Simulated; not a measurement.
# S4Tl3Ta, r2SCANh: a self-consistent calculation at fixed positions

Program: an electronic-structure code (development build), plane waves with its own PAW datasets. The cell is strained, with displaced atoms. It was generated, and needn't be a real material.

## Input

Lengths are in Å, energies in eV and positions fractional. Keys for the starting density, mixing and convergence are left out.

```yaml
crystal:
  lattice:
    - [-3.636289, 3.892975, 3.771399]
    - [3.914186, -3.828613, 3.984934]
    - [3.638269, 3.830593, -3.707038]
  atoms:
    - { symbol: S, position: [0.351627, 0.353135, 0.359258] }
    - { symbol: S, position: [0.647227, 0.995704, 0.014593] }
    - { symbol: S, position: [0.007629, 0.006559, 0.668655] }
    - { symbol: S, position: [0.960297, 0.616754, 0.943324] }
    - { symbol: Tl, position: [0.990567, 0.501623, 0.505049] }
    - { symbol: Tl, position: [0.501044, 0.012737, 0.506257] }
    - { symbol: Tl, position: [0.500628, 0.499761, 0.982699] }
    - { symbol: Ta, position: [0.999209, 0.000669, 0.017323] }
kpoints:
  mp_grid: { grid: [2, 2, 2], shift: [0, 0, 0] }
magnetization:
  spin_polarized: false
scf:
  occupations: { method: fermi_dirac }
hamiltonian:
  pseudopotentials: { kind: paw }
  xc: r2scanh
basis:
  ecutwfc: 500
```

## Result

The hybrid ran on the mesh above. Its free energy and density were then corrected to a 3×3×4 mesh, by adding the change that an r2SCAN run showed between the two meshes.

- Free energy: -47944.0579 eV per cell, -5993.0072 eV per atom (its zero depends on the PAW datasets)
- Valence electrons: 76
- k-points at the start of the run: 8
- Spin: not polarised

Electrons near each atom are the smooth valence density's integral over a sphere (radii in Å: S 1.32, Tl 1.40, Ta 1.40). The spheres may overlap, only waves up to 11 Å⁻¹ are summed, and the values aren't ionic charges.

| Atom | Electrons |
|---|---|
| S 1 | 5.31 |
| S 2 | 5.37 |
| S 3 | 5.36 |
| S 4 | 5.35 |
| Tl 5 | 11.19 |
| Tl 6 | 11.14 |
| Tl 7 | 11.16 |
| Ta 8 | 11.27 |

Long-wave Fourier components of the smooth valence density, as the integral over the cell of the density times exp(-iG·r), in electrons:

| h k l | d, Å | Re | Im |
|---|---|---|---|
| 0 1 0 | 5.607 | 2.80 | -1.48 |
| 1 0 0 | 5.513 | 3.44 | 1.70 |
| 0 1 -1 | 5.422 | 4.60 | 3.64 |
| 1 -1 0 | 5.395 | 3.93 | -1.49 |
| 0 0 1 | 5.393 | 3.48 | 2.43 |
| 1 0 -1 | 5.214 | 3.47 | 0.90 |
| 1 1 -1 | 3.870 | 24.7 | -0.45 |
| 1 -1 1 | 3.861 | 27.2 | 0.75 |
| 1 -1 -1 | 3.769 | 23.9 | 1.98 |
| 1 1 0 | 3.243 | -2.95 | 6.75 |
| 0 2 -1 | 3.207 | -1.67 | -6.64 |
| 1 0 1 | 3.198 | -1.65 | 7.66 |
| 0 1 1 | 3.188 | -2.32 | 5.45 |
| 1 -2 0 | 3.171 | -1.36 | 7.39 |

This state isn't known to be the ground state.
